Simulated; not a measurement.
# Mn10C4, a composed functional: a self-consistent calculation at fixed positions

Program: an electronic-structure code (development build), plane waves with its own PAW datasets. The cell is disordered. It was generated, and needn't be a real material.

## Input

Lengths are in Å, energies in eV and positions fractional. Keys for the starting density, mixing and convergence are left out.

```yaml
crystal:
  lattice:
    - [4.736726, 0.980735, 0.153731]
    - [0.14955, 5.458819, -0.320469]
    - [0.925424, 0.495627, 5.98031]
  atoms:
    - { symbol: Mn, position: [0.46196, 0.674974, 0.290146] }
    - { symbol: Mn, position: [0.77239, 0.102925, 0.814225] }
    - { symbol: Mn, position: [0.382508, 0.05094, 0.098104] }
    - { symbol: Mn, position: [0.899595, 0.50325, 0.869146] }
    - { symbol: Mn, position: [0.117575, 0.430877, 0.281327] }
    - { symbol: Mn, position: [0.691626, 0.434906, 0.557605] }
    - { symbol: Mn, position: [0.072192, 0.016082, 0.451277] }
    - { symbol: Mn, position: [0.452231, 0.825344, 0.752227] }
    - { symbol: Mn, position: [0.73753, 0.261377, 0.187427] }
    - { symbol: Mn, position: [0.893456, 0.820344, 0.134551] }
    - { symbol: C, position: [0.17725, 0.167738, 0.74741] }
    - { symbol: C, position: [0.300814, 0.618398, 0.01344] }
    - { symbol: C, position: [0.693444, 0.908666, 0.459247] }
    - { symbol: C, position: [0.31507, 0.346311, 0.893637] }
kpoints:
  mp_grid: { grid: [4, 4, 3], shift: [0.0, 0.5, 0.0] }
magnetization:
  spin_polarized: false
scf:
  occupations: { method: gaussian, width: 0.2079 }
  lower_state_search: "off"
hamiltonian:
  pseudopotentials: { kind: paw }
  xc:
    exchange: { pbe: { weight: 1.0, kappa: 1.093, mu: 0.1879 } }
    correlation: { pbe: { weight: 1.0, beta: 0.069 } }
basis:
  ecutwfc: 420
```

## Result

- Free energy: -39880.6403 eV per cell, -2848.6172 eV per atom (its zero depends on the PAW datasets)
- Energy extrapolated to zero smearing: -39880.4181 eV per cell
- Valence electrons: 166
- k-points at the start of the run: 24
- Spin: not polarised

Electrons near each atom are the smooth valence density's integral over a sphere (radii in Å: Mn 1.40, C 1.06). The spheres may overlap, only waves up to 11 Å⁻¹ are summed, and the values aren't ionic charges.

| Atom | Electrons |
|---|---|
| Mn 1 | 15.22 |
| Mn 2 | 15.19 |
| Mn 3 | 15.27 |
| Mn 4 | 14.99 |
| Mn 5 | 15.06 |
| Mn 6 | 14.89 |
| Mn 7 | 15.03 |
| Mn 8 | 15.14 |
| Mn 9 | 15.03 |
| Mn 10 | 15.29 |
| C 11 | 3.81 |
| C 12 | 3.92 |
| C 13 | 3.60 |
| C 14 | 3.95 |

Long-wave Fourier components of the smooth valence density, as its integral over the cell times exp(-iG·r), in electrons:

| h k l | d, Å | Re | Im |
|---|---|---|---|
| 0 0 1 | 5.952 | 11.0 | -15.8 |
| 0 1 0 | 5.327 | 3.79 | -3.26 |
| 1 0 0 | 4.622 | 1.43 | 17.3 |
| 1 0 1 | 4.056 | -12.5 | -3.36 |
| 0 1 -1 | 4.004 | 2.78 | -4.78 |
| 1 1 0 | 3.962 | 6.96 | -20.5 |
| 0 1 1 | 3.935 | 6.61 | 3.87 |
| 1 1 1 | 3.563 | -10.4 | 16.0 |
| 1 0 -1 | 3.347 | 11.3 | 6.88 |
| 1 -1 0 | 3.155 | -15.3 | 5.64 |
| 1 1 -1 | 3.085 | -31.6 | 19.5 |
| 0 0 2 | 2.976 | -23.3 | 1.57 |
| 1 -1 1 | 2.971 | -17.0 | -13.0 |
| 1 0 2 | 2.760 | 15.6 | 11.5 |

This state isn't known to be the ground state.
